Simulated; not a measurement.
# Te2OsSc6, PBE: a self-consistent calculation at fixed positions

Program: an electronic-structure code (development build), plane waves with its own PAW datasets. The cell is strained, with displaced atoms. It was generated, and needn't be a real material.

## Input

Lengths are in Å, energies in eV and positions fractional. Keys for the starting density, mixing and convergence are left out.

```yaml
crystal:
  lattice:
    - [7.57707, -0.007401, 0.044594]
    - [-3.794945, 6.820568, 0.02207]
    - [0.022592, 0.025955, 4.017942]
  atoms:
    - { symbol: Te, position: [0.361173, 0.699961, 0.010963] }
    - { symbol: Te, position: [0.674383, 0.349766, 0.943117] }
    - { symbol: Os, position: [0.040965, 0.027441, 0.534482] }
    - { symbol: Sc, position: [0.574783, 0.99614, 0.521464] }
    - { symbol: Sc, position: [0.373555, 0.382694, 0.556531] }
    - { symbol: Sc, position: [0.983514, 0.602482, 0.561962] }
    - { symbol: Sc, position: [0.225962, 0.018635, 0.008645] }
    - { symbol: Sc, position: [0.814609, 0.770403, 0.998496] }
    - { symbol: Sc, position: [0.977026, 0.242384, 0.042413] }
kpoints:
  mp_grid: { grid: [3, 3, 5], shift: [0.0, 0.5, 0.0] }
magnetization:
  spin_polarized: false
scf:
  occupations: { method: fermi_dirac }
  lower_state_search: "off"
hamiltonian:
  pseudopotentials: { kind: paw }
  xc: pbe
basis:
  ecutwfc: 420
```

## Result

- Free energy: -38163.9562 eV per cell, -4240.4396 eV per atom (its zero depends on the PAW datasets)
- Energy extrapolated to zero smearing: -38163.8019 eV per cell
- Valence electrons: 114
- k-points at the start of the run: 23
- Spin: not polarised

Electrons near each atom are the smooth valence density's integral over a sphere (radii in Å: Te 1.40, Os 1.40, Sc 1.40). The spheres may overlap, only waves up to 11 Å⁻¹ are summed, and the values aren't ionic charges.

| Atom | Electrons |
|---|---|
| Te 1 | 14.21 |
| Te 2 | 14.33 |
| Os 3 | 15.01 |
| Sc 4 | 9.46 |
| Sc 5 | 9.53 |
| Sc 6 | 9.57 |
| Sc 7 | 9.99 |
| Sc 8 | 9.70 |
| Sc 9 | 9.58 |

Long-wave Fourier components of the smooth valence density, as its integral over the cell times exp(-iG·r), in electrons:

| h k l | d, Å | Re | Im |
|---|---|---|---|
| 0 1 0 | 6.816 | 7.59 | -2.10 |
| 1 -1 0 | 6.628 | 5.40 | -5.62 |
| 1 0 0 | 6.617 | 7.38 | -2.71 |
| 0 0 1 | 4.018 | 11.9 | 10.2 |
| 1 -2 0 | 3.901 | 16.5 | 6.64 |
| 1 1 0 | 3.894 | 14.1 | -7.21 |
| 2 -1 0 | 3.788 | 23.2 | -12.8 |
| 0 1 1 | 3.481 | -5.53 | 0.29 |
| 1 0 1 | 3.459 | -8.53 | 3.88 |
| 0 1 -1 | 3.442 | -9.74 | 6.72 |
| 1 -1 1 | 3.441 | -0.94 | 0.47 |
| 1 -1 -1 | 3.430 | -14.6 | -1.01 |
| 1 0 -1 | 3.409 | -3.64 | 5.39 |
| 0 2 0 | 3.408 | 0.50 | 0.36 |

This state isn't known to be the ground state.
